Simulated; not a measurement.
# LiO3H3, r2SCAN: a self-consistent calculation at fixed positions

Program: an electronic-structure code (development build), plane waves with its own PAW datasets. The system is an isolated atom, molecule or cluster in a periodic box.

## Input

Lengths are in Å, energies in eV and positions fractional. Keys for the starting density, mixing and convergence are left out.

```yaml
crystal:
  lattice:
    - [11.992713, 0.0, 0.0]
    - [0.0, 11.992713, 0.0]
    - [0.0, 0.0, 11.992713]
  atoms:
    - { symbol: Li, position: [0.5, 0.5, 0.5], spin: 2.0 }
    - { symbol: O, position: [0.655277248, 0.5, 0.563790504] }
    - { symbol: H, position: [0.659016557, 0.5, 0.644655287] }
    - { symbol: O, position: [0.422361376, 0.634474042, 0.563790504] }
    - { symbol: H, position: [0.420491721, 0.637712378, 0.644655287] }
    - { symbol: O, position: [0.422361376, 0.365525958, 0.563790504] }
    - { symbol: H, position: [0.420491721, 0.362287622, 0.644655287] }
kpoints:
  mp_grid: { grid: [1, 1, 1], shift: [0.0, 0.0, 0.0] }
magnetization:
  spin_polarized: true
scf:
  occupations: { method: fermi_dirac }
hamiltonian:
  pseudopotentials: { kind: paw }
  xc: r2scan
basis:
  ecutwfc: 500
```

## Result

- Free energy: -1953.9591 eV per cell, -279.1370 eV per atom (its zero depends on the PAW datasets)
- Energy extrapolated to zero smearing: -1953.8864 eV per cell
- Valence electrons: 24
- k-points at the start of the run: 1
- Spin: collinear
- Total spin moment of the cell: about -2.0 μB

Electrons near each atom are the smooth valence density's integral over a sphere (radii in Å: Li 1.40, O 0.95, H 0.66). The spheres may overlap, only waves up to 11 Å⁻¹ are summed, and the values aren't ionic charges. The spin moments are the program's own, from other spheres that don't overlap.

| Atom | Electrons | Spin moment, μB |
|---|---|---|
| Li 1 | 3.00 | 0.01 |
| O 2 | 5.63 | -0.23 |
| H 3 | 1.05 | 0.00 |
| O 4 | 5.63 | -0.23 |
| H 5 | 1.05 | 0.00 |
| O 6 | 5.63 | -0.23 |
| H 7 | 1.05 | 0.00 |

Long-wave Fourier components of the smooth valence density, as its integral over the cell times exp(-iG·r), in electrons:

| h k l | d, Å | Re | Im |
|---|---|---|---|
| 0 0 1 | 11.993 | -21.2 | 9.08 |
| 0 1 0 | 11.993 | -18.7 | 0.00 |
| 1 0 0 | 11.993 | -18.7 | -0.78 |
| 0 1 1 | 8.480 | 16.5 | -6.88 |
| 0 1 -1 | 8.480 | 16.5 | 6.88 |
| 1 0 1 | 8.480 | 16.8 | -6.20 |
| 1 0 -1 | 8.480 | 16.2 | 7.56 |
| 1 1 0 | 8.480 | 14.1 | -1.44 |
| 1 -1 0 | 8.480 | 14.1 | -1.44 |
| 1 1 1 | 6.924 | -12.0 | 6.26 |
| 1 1 -1 | 6.924 | -13.2 | -3.75 |
| 1 -1 1 | 6.924 | -12.0 | 6.26 |
| 1 -1 -1 | 6.924 | -13.2 | -3.75 |
| 0 0 2 | 5.996 | 14.1 | -14.7 |

This state isn't known to be the ground state.
